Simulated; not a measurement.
# N8, LDA: a self-consistent calculation at fixed positions

Program: an electronic-structure code (development build), plane waves with its own PAW datasets. The cell is strained, with displaced atoms. It was generated, and needn't be a real material.

## Input

Lengths are in Å, energies in eV and positions fractional. Keys for the starting density, mixing and convergence are left out.

```yaml
crystal:
  lattice:
    - [5.6596315, 0.01145612, -0.04901364]
    - [0.01145612, 5.59395428, 0.018979]
    - [-0.04901364, 0.018979, 5.65854433]
  atoms:
    - { symbol: "N", position: [0.05750414, 0.05777421, 0.05602531] }
    - { symbol: "N", position: [0.4477558, 0.94791809, 0.55516222] }
    - { symbol: "N", position: [0.54844055, 0.44112729, 0.95531883] }
    - { symbol: "N", position: [0.94320901, 0.55907084, 0.44758418] }
    - { symbol: "N", position: [0.95090175, 0.94010764, 0.95177779] }
    - { symbol: "N", position: [0.5515307, 0.05643349, 0.44577508] }
    - { symbol: "N", position: [0.44571828, 0.56025734, 0.04976321] }
    - { symbol: "N", position: [0.06879242, 0.43991285, 0.55382046] }
kpoints:
  mp_grid: { grid: [3, 3, 3], shift: [0.5, 0.5, 0.0] }
magnetization:
  spin_polarized: false
scf:
  occupations: { method: fermi_dirac }
  lower_state_search: "off"
hamiltonian:
  pseudopotentials: { kind: paw }
  xc: lda
basis:
  ecutwfc: 420
```

## Result

- Free energy: -2988.4652 eV per cell, -373.5581 eV per atom (its zero depends on the PAW datasets)
- Energy extrapolated to zero smearing: -2988.4652 eV per cell
- Valence electrons: 40
- k-points at the start of the run: 14
- Spin: not polarised

Electrons near each atom are the smooth valence density's integral over a sphere (radii in Å: N 1.02). The spheres may overlap, only waves up to 11 Å⁻¹ are summed, and the values aren't ionic charges.

| Atom | Electrons |
|---|---|
| N 1 | 5.63 |
| N 2 | 5.70 |
| N 3 | 5.75 |
| N 4 | 5.38 |
| N 5 | 5.63 |
| N 6 | 5.70 |
| N 7 | 5.75 |
| N 8 | 5.38 |

Long-wave Fourier components of the smooth valence density, as its integral over the cell times exp(-iG·r), in electrons:

| h k l | d, Å | Re | Im |
|---|---|---|---|
| 1 0 0 | 5.659 | -0.29 | -0.69 |
| 0 0 1 | 5.658 | 0.17 | -0.28 |
| 0 1 0 | 5.594 | 0.14 | -0.05 |
| 1 0 -1 | 4.036 | -0.20 | 0.06 |
| 0 1 1 | 3.991 | -0.19 | 0.14 |
| 1 1 0 | 3.987 | -0.15 | 0.33 |
| 1 -1 0 | 3.970 | 0.38 | -0.03 |
| 1 0 1 | 3.967 | 0.34 | -0.09 |
| 0 1 -1 | 3.964 | -0.13 | 0.26 |
| 1 -1 -1 | 3.276 | 22.8 | -0.02 |
| 1 1 -1 | 3.270 | 23.2 | 0.01 |
| 1 1 1 | 3.248 | 22.8 | -0.51 |
| 1 -1 1 | 3.224 | 22.2 | -0.38 |
| 2 0 0 | 2.829 | 18.7 | -0.37 |

This state isn't known to be the ground state.
